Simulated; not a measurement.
# TbRu2Ge2, PBE: a self-consistent calculation at fixed positions

Program: an electronic-structure code (development build), plane waves with its own PAW datasets. The cell is a known structure type with other elements put in, then strained and with its atoms displaced. It was generated, and needn't be a real material.

## Input

Lengths are in Å, energies in eV and positions fractional. Keys for the starting density, mixing and convergence are left out.

```yaml
crystal:
  lattice:
    - [-0.049919, 4.326079, -0.087725]
    - [4.227031, -0.049919, 0.000997]
    - [2.087395, 2.240204, -5.003514]
  atoms:
    - { symbol: Tb, position: [0.002227, 0.996069, 0.997778] }
    - { symbol: Ru, position: [0.747584, 0.261531, 0.51369] }
    - { symbol: Ru, position: [0.242696, 0.767609, 0.495003] }
    - { symbol: Ge, position: [0.369541, 0.388445, 0.251441] }
    - { symbol: Ge, position: [0.642651, 0.636147, 0.726015] }
kpoints:
  mp_grid: { grid: [5, 5, 4], shift: [0.5, 0.5, 0.5] }
magnetization:
  spin_polarized: false
scf:
  occupations: { method: fermi_dirac }
  lower_state_search: "off"
hamiltonian:
  pseudopotentials: { kind: paw }
  xc: pbe
basis:
  ecutwfc: 420
```

## Result

- Free energy: -30288.7484 eV per cell, -6057.7497 eV per atom (its zero depends on the PAW datasets)
- Energy extrapolated to zero smearing: -30288.2934 eV per cell
- Valence electrons: 79
- k-points at the start of the run: 50
- Spin: not polarised

Electrons near each atom are the smooth valence density's integral over a sphere (radii in Å: Tb 1.40, Ru 1.40, Ge 1.40). The spheres may overlap, only waves up to 11 Å⁻¹ are summed, and the values aren't ionic charges.

| Atom | Electrons |
|---|---|
| Tb 1 | 16.78 |
| Ru 2 | 15.37 |
| Ru 3 | 15.35 |
| Ge 4 | 13.39 |
| Ge 5 | 13.60 |

Long-wave Fourier components of the smooth valence density, as its integral over the cell times exp(-iG·r), in electrons:

| h k l | d, Å | Re | Im |
|---|---|---|---|
| 0 0 1 | 4.957 | -12.9 | 0.81 |
| 1 0 1 | 4.023 | -3.42 | -0.51 |
| 1 0 0 | 3.904 | -0.24 | 0.37 |
| 0 1 1 | 3.888 | 0.57 | 0.52 |
| 0 1 0 | 3.887 | -1.39 | 1.51 |
| 1 -1 0 | 3.058 | 11.7 | -2.13 |
| 1 1 1 | 2.987 | 11.7 | 1.14 |
| 1 0 2 | 2.679 | 26.7 | 1.52 |
| 1 -1 1 | 2.636 | 27.3 | 1.35 |
| 0 1 2 | 2.604 | 23.1 | 1.71 |
| 0 1 -1 | 2.603 | 22.3 | -1.78 |
| 1 1 2 | 2.591 | 25.0 | -1.56 |
| 1 0 -1 | 2.575 | 25.0 | -1.79 |
| 1 -1 -1 | 2.570 | 23.6 | 2.01 |

This state isn't known to be the ground state.
